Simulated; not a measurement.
# N8P4Li4, PBE: a self-consistent calculation at fixed positions

Program: an electronic-structure code (development build), plane waves with its own PAW datasets. The cell is a slab in vacuum. It was generated, and needn't be a real material.

## Input

Lengths are in Å, energies in eV and positions fractional. Keys for the starting density, mixing and convergence are left out.

```yaml
crystal:
  lattice:
    - [4.69357, 0.0, 0.0]
    - [2.214097, 4.314882, 0.0]
    - [0.0, 0.0, 20.428752]
  atoms:
    - { symbol: "N", position: [0.097748, 0.771442, 0.149504] }
    - { symbol: "N", position: [0.793582, 0.30351, 0.353841] }
    - { symbol: "N", position: [0.114445, 0.872517, 0.014037] }
    - { symbol: "N", position: [0.809766, 0.463142, 0.208449] }
    - { symbol: "N", position: [0.862853, 0.516864, 0.058898] }
    - { symbol: "N", position: [0.582179, 0.051867, 0.242572] }
    - { symbol: "N", position: [0.479188, 0.120285, 0.080753] }
    - { symbol: "N", position: [0.22938, 0.649511, 0.274377] }
    - { symbol: P, position: [0.889874, 0.831545, 0.077111] }
    - { symbol: P, position: [0.61524, 0.377146, 0.269563] }
    - { symbol: P, position: [0.164268, 0.220131, 0.026746] }
    - { symbol: P, position: [0.920101, 0.75281, 0.218448] }
    - { symbol: Li, position: [0.293332, 0.073667, 0.169839] }
    - { symbol: Li, position: [0.94933, 0.673285, 0.363363] }
    - { symbol: Li, position: [0.552036, 0.48824, 0.121699] }
    - { symbol: Li, position: [0.270194, 0.024898, 0.314924] }
kpoints:
  mp_grid: { grid: [4, 4, 1], shift: [0.0, 0.0, 0.0] }
magnetization:
  spin_polarized: false
scf:
  occupations: { method: gaussian, width: 0.0688 }
  lower_state_search: "off"
hamiltonian:
  pseudopotentials: { kind: paw }
  xc: pbe
basis:
  ecutwfc: 420
```

## Result

- Free energy: -6917.9900 eV per cell, -432.3744 eV per atom (its zero depends on the PAW datasets)
- Energy extrapolated to zero smearing: -6917.9775 eV per cell
- Valence electrons: 72
- k-points at the start of the run: 10
- Spin: not polarised

Electrons near each atom are the smooth valence density's integral over a sphere (radii in Å: N 1.02, P 1.39, Li 1.40). The spheres may overlap, only waves up to 11 Å⁻¹ are summed, and the values aren't ionic charges.

| Atom | Electrons |
|---|---|
| N 1 | 5.22 |
| N 2 | 4.62 |
| N 3 | 4.91 |
| N 4 | 5.16 |
| N 5 | 5.28 |
| N 6 | 5.21 |
| N 7 | 5.04 |
| N 8 | 5.18 |
| P 9 | 6.77 |
| P 10 | 6.49 |
| P 11 | 5.93 |
| P 12 | 7.07 |
| Li 13 | 3.26 |
| Li 14 | 2.55 |
| Li 15 | 3.36 |
| Li 16 | 2.94 |

Long-wave Fourier components of the smooth valence density, as its integral over the cell times exp(-iG·r), in electrons:

| h k l | d, Å | Re | Im |
|---|---|---|---|
| 0 0 1 | 20.429 | 24.5 | -49.5 |
| 0 0 2 | 10.214 | -11.0 | -15.7 |
| 0 0 3 | 6.810 | 8.37 | -2.24 |
| 0 0 4 | 5.107 | 6.18 | -13.0 |
| 0 1 0 | 4.315 | -0.88 | 2.70 |
| 0 1 1 | 4.222 | 5.21 | 6.33 |
| 0 1 -1 | 4.222 | 1.68 | 0.98 |
| 1 0 0 | 4.176 | 7.54 | 2.94 |
| 1 0 1 | 4.091 | 8.39 | -5.35 |
| 1 0 -1 | 4.091 | 0.14 | -1.17 |
| 0 0 5 | 4.086 | 0.61 | -8.98 |
| 1 1 0 | 4.069 | 1.45 | 2.79 |
| 1 1 1 | 3.991 | -0.32 | -0.27 |
| 1 1 -1 | 3.991 | -6.72 | 3.07 |

This state isn't known to be the ground state.
